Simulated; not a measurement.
# Mg2Sb2Ca, r2SCAN: a self-consistent calculation at fixed positions

Program: an electronic-structure code (development build), plane waves with its own PAW datasets. The cell is a known structure type with other elements put in, at an estimated volume. It was generated, and needn't be a real material.

## Input

Lengths are in Å, energies in eV and positions fractional. Keys for the starting density, mixing and convergence are left out.

```yaml
crystal:
  lattice:
    - [2.347849, 4.066594, 0.0]
    - [-2.347849, 4.066594, 0.0]
    - [0.0, 0.0, 7.624305]
  atoms:
    - { symbol: Mg, position: [0.3333, 0.3334, 0.6299] }
    - { symbol: Mg, position: [0.6667, 0.6666, 0.3701] }
    - { symbol: Sb, position: [0.3333, 0.3334, 0.2422] }
    - { symbol: Sb, position: [0.6667, 0.6666, 0.7578] }
    - { symbol: Ca, position: [0.0, 0.0, 0.0] }
kpoints:
  mp_grid: { grid: [5, 5, 3], shift: [0.0, 0.0, 0.5] }
magnetization:
  spin_polarized: false
scf:
  occupations: { method: fermi_dirac, width: 0.0225 }
  lower_state_search: "off"
hamiltonian:
  pseudopotentials: { kind: paw }
  xc: r2scan
basis:
  ecutwfc: 500
```

## Result

- Free energy: -18677.1618 eV per cell, -3735.4324 eV per atom (its zero depends on the PAW datasets)
- Energy extrapolated to zero smearing: -18677.1618 eV per cell
- Valence electrons: 60
- k-points at the start of the run: 24
- Spin: not polarised

Electrons near each atom are the smooth valence density's integral over a sphere (radii in Å: Mg 1.40, Sb 1.40, Ca 1.40). The spheres may overlap, only waves up to 11 Å⁻¹ are summed, and the values aren't ionic charges.

| Atom | Electrons |
|---|---|
| Mg 1 | 8.84 |
| Mg 2 | 8.84 |
| Sb 3 | 13.28 |
| Sb 4 | 13.28 |
| Ca 5 | 8.33 |

Long-wave Fourier components of the smooth valence density, as its integral over the cell times exp(-iG·r), in electrons:

| h k l | d, Å | Re | Im |
|---|---|---|---|
| 0 0 1 | 7.624 | -2.50 | 0.00 |
| 1 1 0 | 4.067 | -12.2 | 0.00 |
| 1 0 0 | 4.067 | -12.2 | 0.00 |
| 0 1 0 | 4.067 | -12.2 | 0.00 |
| 0 0 2 | 3.812 | -15.6 | 0.00 |
| 1 1 1 | 3.588 | 19.2 | 0.00 |
| 1 1 -1 | 3.588 | 2.84 | 0.00 |
| 1 0 1 | 3.588 | 2.84 | 0.00 |
| 1 0 -1 | 3.588 | 19.2 | 0.00 |
| 0 1 1 | 3.588 | 2.85 | 0.00 |
| 0 1 -1 | 3.588 | 19.2 | 0.00 |
| 1 0 2 | 2.781 | 0.72 | 0.00 |
| 1 0 -2 | 2.781 | 27.1 | 0.00 |
| 1 1 2 | 2.781 | 27.1 | 0.00 |

This state isn't known to be the ground state.
